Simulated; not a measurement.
# Zn5SiNb2, r2SCAN: a self-consistent calculation at fixed positions

Program: an electronic-structure code (development build), plane waves with its own PAW datasets. The cell is a crystal's, with a point defect. It was generated, and needn't be a real material.

## Input

Lengths are in Å, energies in eV and positions fractional. Keys for the starting density, mixing and convergence are left out.

```yaml
crystal:
  lattice:
    - [8.059436, 0.043142, -0.003148]
    - [0.021571, 4.043935, -0.013793]
    - [-0.001574, -0.013793, 4.055299]
  atoms:
    - { symbol: Zn, position: [0.019249, 0.414675, 0.518215] }
    - { symbol: Si, position: [0.496153, 0.425984, 0.57022] }
    - { symbol: Zn, position: [0.264171, 0.96916, 0.553017] }
    - { symbol: Zn, position: [0.780306, 0.001865, 0.511582] }
    - { symbol: Zn, position: [0.269012, 0.498922, 0.975065] }
    - { symbol: Zn, position: [0.729574, 0.48873, 0.996943] }
    - { symbol: Nb, position: [0.998426, 0.029708, 0.035915] }
    - { symbol: Nb, position: [0.506735, 0.981654, 0.068506] }
kpoints:
  mp_grid: { grid: [3, 5, 5], shift: [0.5, 0.0, 0.5] }
magnetization:
  spin_polarized: false
scf:
  occupations: { method: fermi_dirac, width: 0.0607 }
  lower_state_search: "off"
hamiltonian:
  pseudopotentials: { kind: paw }
  xc: r2scan
basis:
  ecutwfc: 500
```

## Result

- Free energy: -26394.5011 eV per cell, -3299.3126 eV per atom (its zero depends on the PAW datasets)
- Energy extrapolated to zero smearing: -26394.4832 eV per cell
- Valence electrons: 90
- k-points at the start of the run: 38
- Spin: not polarised

Electrons near each atom are the smooth valence density's integral over a sphere (radii in Å: Zn 1.40, Si 1.40, Nb 1.40). The spheres may overlap, only waves up to 11 Å⁻¹ are summed, and the values aren't ionic charges.

| Atom | Electrons |
|---|---|
| Zn 1 | 11.49 |
| Si 2 | 3.37 |
| Zn 3 | 11.42 |
| Zn 4 | 11.39 |
| Zn 5 | 11.45 |
| Zn 6 | 11.40 |
| Nb 7 | 11.23 |
| Nb 8 | 11.22 |

Long-wave Fourier components of the smooth valence density, as its integral over the cell times exp(-iG·r), in electrons:

| h k l | d, Å | Re | Im |
|---|---|---|---|
| 1 0 0 | 8.059 | 6.29 | -1.00 |
| 0 0 1 | 4.055 | 5.77 | 1.81 |
| 0 1 0 | 4.044 | 7.27 | -5.54 |
| 2 0 0 | 4.029 | -8.32 | 2.38 |
| 1 1 0 | 3.630 | -1.49 | -5.01 |
| 1 0 -1 | 3.623 | -14.3 | -0.28 |
| 1 0 1 | 3.621 | -6.45 | 2.89 |
| 1 -1 0 | 3.599 | -5.21 | 7.97 |
| 0 1 -1 | 2.873 | -12.8 | 5.45 |
| 2 1 0 | 2.870 | 3.89 | 0.00 |
| 2 0 -1 | 2.859 | 3.47 | 4.31 |
| 2 0 1 | 2.857 | 1.58 | -10.4 |
| 0 1 1 | 2.854 | -12.5 | -1.38 |
| 2 -1 0 | 2.839 | 6.33 | 11.7 |

This state isn't known to be the ground state.
